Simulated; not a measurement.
# Tl3Y3Mg3, r2SCAN: a self-consistent calculation at fixed positions

Program: an electronic-structure code (development build), plane waves with its own PAW datasets. The cell is strained, with displaced atoms. It was generated, and needn't be a real material.

## Input

Lengths are in Å, energies in eV and positions fractional. Keys for the starting density, mixing and convergence are left out.

```yaml
crystal:
  lattice:
    - [3.846974, 6.504256, 0.021956]
    - [-3.700362, 6.419609, -0.007609]
    - [0.018116, 0.005075, 4.488144]
  atoms:
    - { symbol: Tl, position: [0.309949, 0.322814, 0.511031] }
    - { symbol: Tl, position: [0.670493, 0.654133, 0.490078] }
    - { symbol: "Y", position: [0.574482, 0.432467, 0.976902] }
    - { symbol: "Y", position: [0.431449, 0.010599, 0.006077] }
    - { symbol: "Y", position: [0.012516, 0.538963, 0.001378] }
    - { symbol: Tl, position: [0.999737, 0.009759, 0.995411] }
    - { symbol: Mg, position: [0.249652, 0.745213, 0.503333] }
    - { symbol: Mg, position: [0.758451, 0.010277, 0.52003] }
    - { symbol: Mg, position: [0.991363, 0.239033, 0.537861] }
kpoints:
  mp_grid: { grid: [3, 3, 4], shift: [0.0, 0.0, 0.5] }
magnetization:
  spin_polarized: false
scf:
  occupations: { method: gaussian, width: 0.0336 }
  lower_state_search: "off"
hamiltonian:
  pseudopotentials: { kind: paw }
  xc: r2scan
basis:
  ecutwfc: 500
```

## Result

- Free energy: -51737.6234 eV per cell, -5748.6248 eV per atom (its zero depends on the PAW datasets)
- Energy extrapolated to zero smearing: -51737.6234 eV per cell
- Valence electrons: 102
- k-points at the start of the run: 18
- Spin: not polarised

Electrons near each atom are the smooth valence density's integral over a sphere (radii in Å: Tl 1.40, Y 1.40, Mg 1.40). The spheres may overlap, only waves up to 11 Å⁻¹ are summed, and the values aren't ionic charges.

| Atom | Electrons |
|---|---|
| Tl 1 | 11.64 |
| Tl 2 | 11.58 |
| Y 3 | 8.80 |
| Y 4 | 8.80 |
| Y 5 | 8.81 |
| Tl 6 | 11.55 |
| Mg 7 | 8.95 |
| Mg 8 | 8.95 |
| Mg 9 | 9.12 |

Long-wave Fourier components of the smooth valence density, as the integral over the cell of the density times exp(-iG·r), in electrons:

| h k l | d, Å | Re | Im |
|---|---|---|---|
| 1 0 0 | 6.581 | 3.94 | -0.48 |
| 1 1 0 | 6.461 | 1.77 | -2.83 |
| 0 1 0 | 6.453 | 1.22 | -4.21 |
| 0 0 1 | 4.488 | -11.8 | 4.27 |
| 2 1 0 | 3.777 | 12.3 | -0.90 |
| 1 -1 0 | 3.773 | 10.0 | 6.90 |
| 1 0 1 | 3.722 | 2.21 | 1.28 |
| 1 2 0 | 3.705 | 11.8 | 8.61 |
| 0 1 -1 | 3.694 | 0.32 | -1.46 |
| 1 0 -1 | 3.694 | 3.00 | -1.71 |
| 1 1 1 | 3.690 | 2.58 | 1.64 |
| 1 1 -1 | 3.682 | 2.69 | -1.97 |
| 0 1 1 | 3.675 | 6.45 | -0.80 |
| 2 0 0 | 3.291 | 3.27 | -0.79 |

This state isn't known to be the ground state.
